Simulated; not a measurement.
# Tl4I3Cl, r2SCAN: a self-consistent calculation at fixed positions

Program: an electronic-structure code (development build), plane waves with its own PAW datasets. The cell is a known structure type with other elements put in, then strained and with its atoms displaced. It was generated, and needn't be a real material.

## Input

Lengths are in Å, energies in eV and positions fractional. Keys for the starting density, mixing and convergence are left out.

```yaml
crystal:
  lattice:
    - [6.684418, -0.003881, -0.024658]
    - [-0.003881, 6.700686, 0.012383]
    - [-0.024658, 0.012383, 6.709982]
  atoms:
    - { symbol: Tl, position: [0.004478, 0.997841, 0.998545] }
    - { symbol: Tl, position: [0.497666, 0.491909, 0.007832] }
    - { symbol: Tl, position: [0.499972, 0.999146, 0.49729] }
    - { symbol: Tl, position: [0.000394, 0.49974, 0.488393] }
    - { symbol: I, position: [0.994218, 0.495916, 0.014037] }
    - { symbol: I, position: [0.002504, 0.995054, 0.503337] }
    - { symbol: I, position: [0.503599, 0.994919, 0.995521] }
    - { symbol: Cl, position: [0.488428, 0.491762, 0.509189] }
kpoints:
  mp_grid: { grid: [3, 3, 3], shift: [0.5, 0.5, 0.5] }
magnetization:
  spin_polarized: false
scf:
  occupations: { method: fermi_dirac }
  lower_state_search: "off"
hamiltonian:
  pseudopotentials: { kind: paw }
  xc: r2scan
basis:
  ecutwfc: 500
```

## Result

- Free energy: -69508.1938 eV per cell, -8688.5242 eV per atom (its zero depends on the PAW datasets)
- Energy extrapolated to zero smearing: -69508.1937 eV per cell
- Valence electrons: 110
- k-points at the start of the run: 14
- Spin: not polarised

Electrons near each atom are the smooth valence density's integral over a sphere (radii in Å: Tl 1.40, I 1.40, Cl 1.28). The spheres may overlap, only waves up to 11 Å⁻¹ are summed, and the values aren't ionic charges.

| Atom | Electrons |
|---|---|
| Tl 1 | 11.20 |
| Tl 2 | 11.16 |
| Tl 3 | 11.16 |
| Tl 4 | 11.17 |
| I 5 | 15.13 |
| I 6 | 15.13 |
| I 7 | 15.13 |
| Cl 8 | 6.15 |

Long-wave Fourier components of the smooth valence density, as its integral over the cell times exp(-iG·r), in electrons:

| h k l | d, Å | Re | Im |
|---|---|---|---|
| 0 0 1 | 6.710 | 8.88 | -1.67 |
| 0 1 0 | 6.701 | 8.93 | -0.13 |
| 1 0 0 | 6.684 | 8.93 | -0.30 |
| 1 0 -1 | 4.753 | -8.20 | 2.59 |
| 0 1 1 | 4.750 | -8.12 | 2.20 |
| 1 -1 0 | 4.735 | -8.10 | -0.59 |
| 0 1 -1 | 4.733 | -7.98 | -3.09 |
| 1 1 0 | 4.730 | -8.13 | 0.36 |
| 1 0 1 | 4.718 | -8.07 | -0.56 |
| 1 -1 -1 | 3.883 | -6.76 | -1.43 |
| 1 1 -1 | 3.870 | -6.68 | -2.83 |
| 1 1 1 | 3.861 | -6.82 | 0.52 |
| 1 -1 1 | 3.854 | -6.80 | 1.93 |
| 0 0 2 | 3.355 | 67.9 | -1.54 |

This state isn't known to be the ground state.
